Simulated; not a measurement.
# Sc2Br2Si2, a composed functional: a self-consistent calculation at fixed positions

Program: an electronic-structure code (development build), plane waves with its own PAW datasets. The cell is a known structure type with other elements put in, at an estimated volume. It was generated, and needn't be a real material.

## Input

Lengths are in Å, energies in eV and positions fractional. Keys for the starting density, mixing and convergence are left out.

```yaml
crystal:
  lattice:
    - [4.482999, 0.0, 0.0]
    - [-2.241499, 3.882392, 0.0]
    - [0.0, 0.0, 7.240703]
  atoms:
    - { symbol: Sc, position: [0.0, 0.0, 0.5] }
    - { symbol: Br, position: [0.6667, 0.3333, 0.2158] }
    - { symbol: Br, position: [0.6666, 0.3333, 0.7842] }
    - { symbol: Sc, position: [0.0, 0.0, 0.0] }
    - { symbol: Si, position: [0.3333, 0.6667, 0.297] }
    - { symbol: Si, position: [0.3334, 0.6667, 0.703] }
kpoints:
  mp_grid: { grid: [5, 5, 3], shift: [0.0, 0.0, 0.0] }
magnetization:
  spin_polarized: false
scf:
  occupations: { method: fermi_dirac }
  lower_state_search: "off"
hamiltonian:
  pseudopotentials: { kind: paw }
  xc: { exchange: r2scan, correlation: pbe }
basis:
  ecutwfc: 500
```

## Result

- Free energy: -11142.1484 eV per cell, -1857.0247 eV per atom (its zero depends on the PAW datasets)
- Energy extrapolated to zero smearing: -11142.0659 eV per cell
- Valence electrons: 44
- k-points at the start of the run: 24
- Spin: not polarised

Electrons near each atom are the smooth valence density's integral over a sphere (radii in Å: Sc 1.40, Br 1.40, Si 1.40). The spheres may overlap, only waves up to 11 Å⁻¹ are summed, and the values aren't ionic charges.

| Atom | Electrons |
|---|---|
| Sc 1 | 9.39 |
| Br 2 | 6.23 |
| Br 3 | 6.23 |
| Sc 4 | 9.27 |
| Si 5 | 3.20 |
| Si 6 | 3.20 |

Long-wave Fourier components of the smooth valence density, as its integral over the cell times exp(-iG·r), in electrons:

| h k l | d, Å | Re | Im |
|---|---|---|---|
| 0 0 1 | 7.241 | 0.61 | 0.00 |
| 0 1 0 | 3.882 | 9.13 | -3.67 |
| 1 0 0 | 3.882 | 9.12 | 3.67 |
| 1 -1 0 | 3.882 | 9.12 | -3.67 |
| 0 0 2 | 3.620 | 4.78 | 0.00 |
| 0 1 1 | 3.422 | -0.37 | -2.09 |
| 0 1 -1 | 3.422 | -0.37 | -2.09 |
| 1 0 1 | 3.422 | -0.37 | 2.09 |
| 1 0 -1 | 3.422 | -0.37 | 2.09 |
| 1 -1 1 | 3.422 | -0.37 | -2.09 |
| 1 -1 -1 | 3.422 | -0.37 | -2.09 |
| 0 1 2 | 2.648 | 13.7 | 2.52 |
| 0 1 -2 | 2.648 | 13.7 | 2.52 |
| 1 0 2 | 2.648 | 13.7 | -2.52 |

This state isn't known to be the ground state.
